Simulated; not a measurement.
# Ni2H2Fe, PBEsol +U: a self-consistent calculation at fixed positions

Program: an electronic-structure code (development build), plane waves with its own PAW datasets. The cell is a known structure type with other elements put in, at an estimated volume. It was generated, and needn't be a real material.

## Input

Lengths are in Å, energies in eV and positions fractional. Keys for the starting density, mixing and convergence are left out.

```yaml
crystal:
  lattice:
    - [3.40639951, 0.0, 0.0]
    - [-1.70320025, 2.95003032, 0.0]
    - [0.0, 0.0, 3.47769675]
  atoms:
    - { symbol: Ni, position: [0.3333, 0.6667, 0.5], spin: 2.0 }
    - { symbol: Ni, position: [0.6666, 0.3333, 0.5], spin: -2.0 }
    - { symbol: H, position: [0.6667, 0.3333, 0.0] }
    - { symbol: H, position: [0.3334, 0.6667, 0.0] }
    - { symbol: Fe, position: [0.0, 0.0, 0.0], spin: -4.0 }
kpoints:
  mp_grid: { grid: [6, 6, 5], shift: [0.0, 0.0, 0.0] }
magnetization:
  spin_polarized: true
scf:
  occupations: { method: fermi_dirac }
hamiltonian:
  pseudopotentials: { kind: paw }
  xc: pbesol
  hubbard:
    projectors: all-electron-ortho-atomic
    sites:
      - { species: Fe, l: d, u_eff: 3.96 }
      - { species: Ni, l: d, u_eff: 4.04 }
basis:
  ecutwfc: 420
```

## Result

- Free energy: -16080.7833 eV per cell, -3216.1567 eV per atom (its zero depends on the PAW datasets)
- Energy extrapolated to zero smearing: -16080.7576 eV per cell
- Valence electrons: 54
- k-points at the start of the run: 92 (the crystal's symmetry wasn't imposed)
- Spin: collinear
- Total spin moment of the cell: about -3.3 μB

Electrons near each atom are the smooth valence density's integral over a sphere (radii in Å: Ni 1.38, H 0.66, Fe 1.40). The spheres may overlap, only waves up to 11 Å⁻¹ are summed, and the values aren't ionic charges. The spin moments are the program's own, from other spheres that don't overlap.

| Atom | Electrons | Spin moment, μB |
|---|---|---|
| Ni 1 | 19.26 | -0.34 |
| Ni 2 | 19.26 | -0.34 |
| H 3 | 0.65 | 0.05 |
| H 4 | 0.65 | 0.05 |
| Fe 5 | 15.97 | -2.51 |

Long-wave Fourier components of the smooth valence density, as its integral over the cell times exp(-iG·r), in electrons:

| h k l | d, Å | Re | Im |
|---|---|---|---|
| 0 0 1 | 3.478 | -15.5 | 0.00 |
| 0 1 0 | 2.950 | -2.84 | 0.00 |
| 1 -1 0 | 2.950 | -2.85 | 0.00 |
| 1 0 0 | 2.950 | -2.85 | 0.00 |
| 0 1 1 | 2.250 | 20.4 | 0.00 |
| 0 1 -1 | 2.250 | 20.4 | 0.00 |
| 1 -1 1 | 2.250 | 20.4 | 0.00 |
| 1 -1 -1 | 2.250 | 20.4 | 0.00 |
| 1 0 1 | 2.250 | 20.4 | 0.00 |
| 1 0 -1 | 2.250 | 20.4 | 0.00 |
| 0 0 2 | 1.739 | 26.2 | 0.00 |
| 1 -2 0 | 1.703 | 25.8 | 0.01 |
| 1 1 0 | 1.703 | 25.8 | 0.01 |
| 2 -1 0 | 1.703 | 25.8 | 0.01 |

This state isn't known to be the ground state.
